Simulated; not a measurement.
# Cs2N2O6, a composed functional: a self-consistent calculation at fixed positions

Program: an electronic-structure code (development build), plane waves with its own PAW datasets. The cell is strained, with displaced atoms. It was generated, and needn't be a real material.

## Input

Lengths are in Å, energies in eV and positions fractional. Keys for the starting density, mixing and convergence are left out.

```yaml
crystal:
  lattice:
    - [5.860029, 0.007894, -0.024071]
    - [0.006956, 5.094459, 0.09934]
    - [-0.020529, 0.096153, 4.94758]
  atoms:
    - { symbol: Cs, position: [0.001004, 0.48894, 0.565516] }
    - { symbol: Cs, position: [0.491022, 0.976136, 0.419218] }
    - { symbol: "N", position: [0.999495, 0.998474, 0.967529] }
    - { symbol: "N", position: [0.497991, 0.495003, 0.007735] }
    - { symbol: O, position: [0.161171, 0.001722, 0.856237] }
    - { symbol: O, position: [0.833753, 0.974891, 0.869896] }
    - { symbol: O, position: [0.668184, 0.532995, 0.116059] }
    - { symbol: O, position: [0.349557, 0.50185, 0.122216] }
    - { symbol: O, position: [0.004337, 0.964422, 0.239056] }
    - { symbol: O, position: [0.492999, 0.488734, 0.757094] }
kpoints:
  mp_grid: { grid: [2, 2, 3], shift: [0, 0, 0] }
magnetization:
  spin_polarized: false
scf:
  occupations: { method: fermi_dirac }
hamiltonian:
  pseudopotentials: { kind: paw }
  xc:
    exchange: pbe
    correlation: pbe
    exx: { coeff: 0.4, omega: 0.337 }
basis:
  ecutwfc: 420
```

## Result

The hybrid ran on the mesh above. Its free energy and density were then corrected to a 3×4×4 mesh, by adding the change that a PBE run showed between the two meshes.

- Free energy: -15516.3390 eV per cell, -1551.6339 eV per atom (its zero depends on the PAW datasets)
- Valence electrons: 64
- k-points at the start of the run: 8
- Spin: not polarised

Electrons near each atom are the smooth valence density's integral over a sphere (radii in Å: Cs 1.40, N 1.02, O 0.95). The spheres may overlap, only waves up to 11 Å⁻¹ are summed, and the values aren't ionic charges.

| Atom | Electrons |
|---|---|
| Cs 1 | 6.73 |
| Cs 2 | 6.74 |
| N 3 | 7.89 |
| N 4 | 8.25 |
| O 5 | 6.45 |
| O 6 | 6.47 |
| O 7 | 6.34 |
| O 8 | 6.64 |
| O 9 | 5.91 |
| O 10 | 6.12 |

Long-wave Fourier components of the smooth valence density, as the integral over the cell of the density times exp(-iG·r), in electrons:

| h k l | d, Å | Re | Im |
|---|---|---|---|
| 1 0 0 | 5.860 | -0.22 | -0.37 |
| 0 1 0 | 5.092 | -0.14 | 3.22 |
| 0 0 1 | 4.945 | 12.9 | 0.87 |
| 1 1 0 | 3.849 | 17.0 | 0.17 |
| 1 -1 0 | 3.838 | 20.2 | -0.78 |
| 1 0 -1 | 3.795 | -0.98 | -1.30 |
| 1 0 1 | 3.764 | -0.44 | 3.04 |
| 0 1 1 | 3.618 | 1.56 | 2.44 |
| 0 1 -1 | 3.480 | -2.60 | -0.50 |
| 1 -1 -1 | 3.084 | 19.7 | -1.54 |
| 1 1 1 | 3.073 | 17.0 | 1.87 |
| 1 1 -1 | 3.003 | 17.1 | -0.12 |
| 1 -1 1 | 2.982 | 18.6 | 0.55 |
| 2 0 0 | 2.930 | 12.0 | 0.77 |

This state isn't known to be the ground state.
